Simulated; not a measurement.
# Ge2Cd2As4, r2SCAN: a self-consistent calculation at fixed positions

Program: an electronic-structure code (development build), plane waves with its own PAW datasets. The cell is a known structure type with other elements put in, then strained and with its atoms displaced. It was generated, and needn't be a real material.

## Input

Lengths are in Å, energies in eV and positions fractional. Keys for the starting density, mixing and convergence are left out.

```yaml
crystal:
  lattice:
    - [0.012066, 5.796762, 0.004166]
    - [5.811828, 0.012066, 0.013644]
    - [2.899148, 2.900506, -5.457722]
  atoms:
    - { symbol: Ge, position: [0.503267, 0.495266, 0.001813] }
    - { symbol: Ge, position: [0.235723, 0.755281, 0.499779] }
    - { symbol: Cd, position: [0.979302, 0.990869, 0.021924] }
    - { symbol: Cd, position: [0.754652, 0.239341, 0.502841] }
    - { symbol: As, position: [0.3663, 0.395036, 0.754413] }
    - { symbol: As, position: [0.59267, 0.111938, 0.242195] }
    - { symbol: As, position: [0.87056, 0.850308, 0.757952] }
    - { symbol: As, position: [0.177686, 0.62007, 0.264746] }
kpoints:
  mp_grid: { grid: [4, 4, 4], shift: [0.5, 0.5, 0.5] }
magnetization:
  spin_polarized: false
scf:
  occupations: { method: fermi_dirac }
  lower_state_search: "off"
hamiltonian:
  pseudopotentials: { kind: paw }
  xc: r2scan
basis:
  ecutwfc: 500
```

## Result

- Free energy: -44600.7839 eV per cell, -5575.0980 eV per atom (its zero depends on the PAW datasets)
- Energy extrapolated to zero smearing: -44600.7838 eV per cell
- Valence electrons: 128
- k-points at the start of the run: 32
- Spin: not polarised

Electrons near each atom are the smooth valence density's integral over a sphere (radii in Å: Ge 1.40, Cd 1.40, As 1.40). The spheres may overlap, only waves up to 11 Å⁻¹ are summed, and the values aren't ionic charges.

| Atom | Electrons |
|---|---|
| Ge 1 | 13.18 |
| Ge 2 | 13.33 |
| Cd 3 | 18.92 |
| Cd 4 | 18.84 |
| As 5 | 14.22 |
| As 6 | 14.38 |
| As 7 | 14.34 |
| As 8 | 14.41 |

Long-wave Fourier components of the smooth valence density, as its integral over the cell times exp(-iG·r), in electrons:

| h k l | d, Å | Re | Im |
|---|---|---|---|
| 0 0 1 | 5.467 | 0.27 | -2.19 |
| 0 1 0 | 5.142 | 4.55 | -1.52 |
| 1 0 0 | 5.124 | 1.76 | 2.96 |
| 0 1 1 | 5.122 | 3.33 | -0.40 |
| 1 0 1 | 5.118 | -1.74 | 1.99 |
| 1 1 1 | 4.113 | -1.39 | -1.24 |
| 1 -1 0 | 4.096 | 0.62 | 4.16 |
| 1 1 0 | 3.293 | 47.5 | 45.6 |
| 1 -1 1 | 3.281 | 51.6 | 39.3 |
| 1 1 2 | 3.280 | 47.1 | -41.4 |
| 1 -1 -1 | 3.274 | 47.5 | -39.4 |
| 0 1 -1 | 3.094 | 5.03 | 7.91 |
| 1 0 -1 | 3.087 | 5.18 | -3.30 |
| 1 0 2 | 3.083 | 11.5 | 8.08 |

This state isn't known to be the ground state.
